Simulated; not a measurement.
# Br4Rb2I2PdCl, BLYP with spin-orbit coupling: a self-consistent calculation at fixed positions

Program: an electronic-structure code (development build), plane waves with its own PAW datasets. The cell is a crystal's, with a point defect. It was generated, and needn't be a real material.

## Input

Lengths are in Å, energies in eV and positions fractional. Keys for the starting density, mixing and convergence are left out.

```yaml
crystal:
  lattice:
    - [-4.381905, 4.526568, 4.715228]
    - [4.491723, -4.547654, 4.837239]
    - [4.299461, 4.46521, -4.734881]
  atoms:
    - { symbol: Br, position: [0.204082, 0.204088, 0.424911] }
    - { symbol: Br, position: [0.207605, 0.797711, 0.003701] }
    - { symbol: Br, position: [0.79878, 0.804625, 0.59897] }
    - { symbol: Br, position: [0.78755, 0.19228, 0.988188] }
    - { symbol: Rb, position: [0.252537, 0.748934, 0.497843] }
    - { symbol: Rb, position: [0.754586, 0.250446, 0.504114] }
    - { symbol: I, position: [0.354864, 0.347554, 0.000975] }
    - { symbol: I, position: [0.641364, 0.647603, 0.995586] }
    - { symbol: Pd, position: [0.997662, 0.992124, 0.995578] }
    - { symbol: Cl, position: [0.624472, 0.626614, 0.673015] }
kpoints:
  mp_grid: { grid: [3, 3, 3], shift: [0.0, 0.5, 0.5] }
magnetization:
  noncollinear: true
  spin_orbit: true
scf:
  occupations: { method: fermi_dirac }
hamiltonian:
  pseudopotentials: { kind: paw_fr }
  xc: blyp
total_charge: -1
basis:
  ecutwfc: 420
```

## Result

- Free energy: -40882.7753 eV per cell, -4088.2775 eV per atom (its zero depends on the PAW datasets)
- Energy extrapolated to zero smearing: -40882.6877 eV per cell
- Valence electrons: 106
- k-points at the start of the run: 14
- Spin: spinor wavefunctions, with every site's spin moment under 0.01 μB

Electrons near each atom are the smooth valence density's integral over a sphere (radii in Å: Br 1.40, Rb 1.40, I 1.40, Pd 1.40, Cl 1.28). The spheres may overlap, only waves up to 11 Å⁻¹ are summed, and the values aren't ionic charges.

| Atom | Electrons |
|---|---|
| Br 1 | 6.09 |
| Br 2 | 6.10 |
| Br 3 | 6.39 |
| Br 4 | 6.09 |
| Rb 5 | 7.42 |
| Rb 6 | 7.42 |
| I 7 | 15.12 |
| I 8 | 15.17 |
| Pd 9 | 17.22 |
| Cl 10 | 6.50 |

Long-wave Fourier components of the smooth valence density, as its integral over the cell times exp(-iG·r), in electrons:

| h k l | d, Å | Re | Im |
|---|---|---|---|
| 0 1 -1 | 6.560 | 10.5 | 2.24 |
| 0 1 0 | 6.543 | 1.84 | 4.55 |
| 1 0 0 | 6.533 | -0.17 | 3.97 |
| 1 0 -1 | 6.394 | 10.2 | 1.80 |
| 1 -1 0 | 6.343 | 39.5 | 0.14 |
| 0 0 1 | 6.227 | 30.8 | 7.00 |
| 1 1 -1 | 4.775 | 10.0 | 3.78 |
| 1 -1 1 | 4.495 | 33.8 | 4.43 |
| 1 -1 -1 | 4.394 | 34.4 | -6.23 |
| 0 2 -1 | 3.851 | 13.8 | 3.09 |
| 1 1 0 | 3.814 | 19.2 | -3.34 |
| 2 0 -1 | 3.780 | 15.3 | 2.07 |
| 1 1 -2 | 3.765 | 21.4 | 1.72 |
| 1 -2 1 | 3.734 | 0.57 | -1.83 |

This state isn't known to be the ground state.
